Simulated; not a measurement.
# I4Rh4, revPBE with spin-orbit coupling: a self-consistent calculation at fixed positions

Program: an electronic-structure code (development build), plane waves with its own PAW datasets. The cell is a known structure type with other elements put in, at an estimated volume. It was generated, and needn't be a real material.

## Input

Lengths are in Å, energies in eV and positions fractional. Keys for the starting density, mixing and convergence are left out.

```yaml
crystal:
  lattice:
    - [8.142332, 0.0, 0.0]
    - [0.0, 5.41594, 0.0]
    - [0.0, 0.0, 6.607202]
  atoms:
    - { symbol: I, position: [0.18, 0.25, 0.12] }
    - { symbol: I, position: [0.32, 0.75, 0.62] }
    - { symbol: I, position: [0.68, 0.25, 0.38] }
    - { symbol: I, position: [0.82, 0.75, 0.88] }
    - { symbol: Rh, position: [0.032, 0.25, 0.61] }
    - { symbol: Rh, position: [0.468, 0.75, 0.11] }
    - { symbol: Rh, position: [0.532, 0.25, 0.89] }
    - { symbol: Rh, position: [0.968, 0.75, 0.39] }
kpoints:
  mp_grid: { grid: [3, 4, 3], shift: [0.0, 0.0, 0.5] }
magnetization:
  noncollinear: true
  spin_orbit: true
scf:
  occupations: { method: fermi_dirac }
hamiltonian:
  pseudopotentials: { kind: paw_fr }
  xc: revpbe
basis:
  ecutwfc: 420
```

## Result

- Free energy: -55720.2096 eV per cell, -6965.0262 eV per atom (its zero depends on the PAW datasets)
- Energy extrapolated to zero smearing: -55719.7507 eV per cell
- Valence electrons: 136
- k-points at the start of the run: 12
- Spin: spinor wavefunctions, with every site's spin moment under 0.01 μB

Electrons near each atom are the smooth valence density's integral over a sphere (radii in Å: I 1.40, Rh 1.40). The spheres may overlap, only waves up to 11 Å⁻¹ are summed, and the values aren't ionic charges.

| Atom | Electrons |
|---|---|
| I 1 | 14.92 |
| I 2 | 14.92 |
| I 3 | 14.92 |
| I 4 | 14.92 |
| Rh 5 | 15.60 |
| Rh 6 | 15.60 |
| Rh 7 | 15.60 |
| Rh 8 | 15.60 |

Long-wave Fourier components of the smooth valence density, as its integral over the cell times exp(-iG·r), in electrons:

| h k l | d, Å | Re | Im |
|---|---|---|---|
| 1 0 1 | 5.130 | -25.9 | 0.00 |
| 1 0 -1 | 5.130 | -25.9 | 0.00 |
| 0 1 1 | 4.189 | -1.28 | 0.00 |
| 0 1 -1 | 4.189 | 1.28 | 0.00 |
| 2 0 0 | 4.071 | 16.0 | 0.00 |
| 1 1 1 | 3.725 | -23.6 | 0.00 |
| 1 1 -1 | 3.725 | -23.6 | 0.00 |
| 1 -1 1 | 3.725 | 23.6 | 0.00 |
| 1 -1 -1 | 3.725 | 23.6 | 0.00 |
| 2 0 1 | 3.466 | -12.0 | 0.00 |
| 2 0 -1 | 3.466 | 12.0 | 0.00 |
| 0 0 2 | 3.304 | 11.7 | 0.00 |
| 2 1 0 | 3.254 | -50.8 | 0.00 |
| 2 -1 0 | 3.254 | 50.8 | 0.00 |

A later search on this cell and these settings reached a state 99 meV per atom lower, so the state above isn't the ground state.
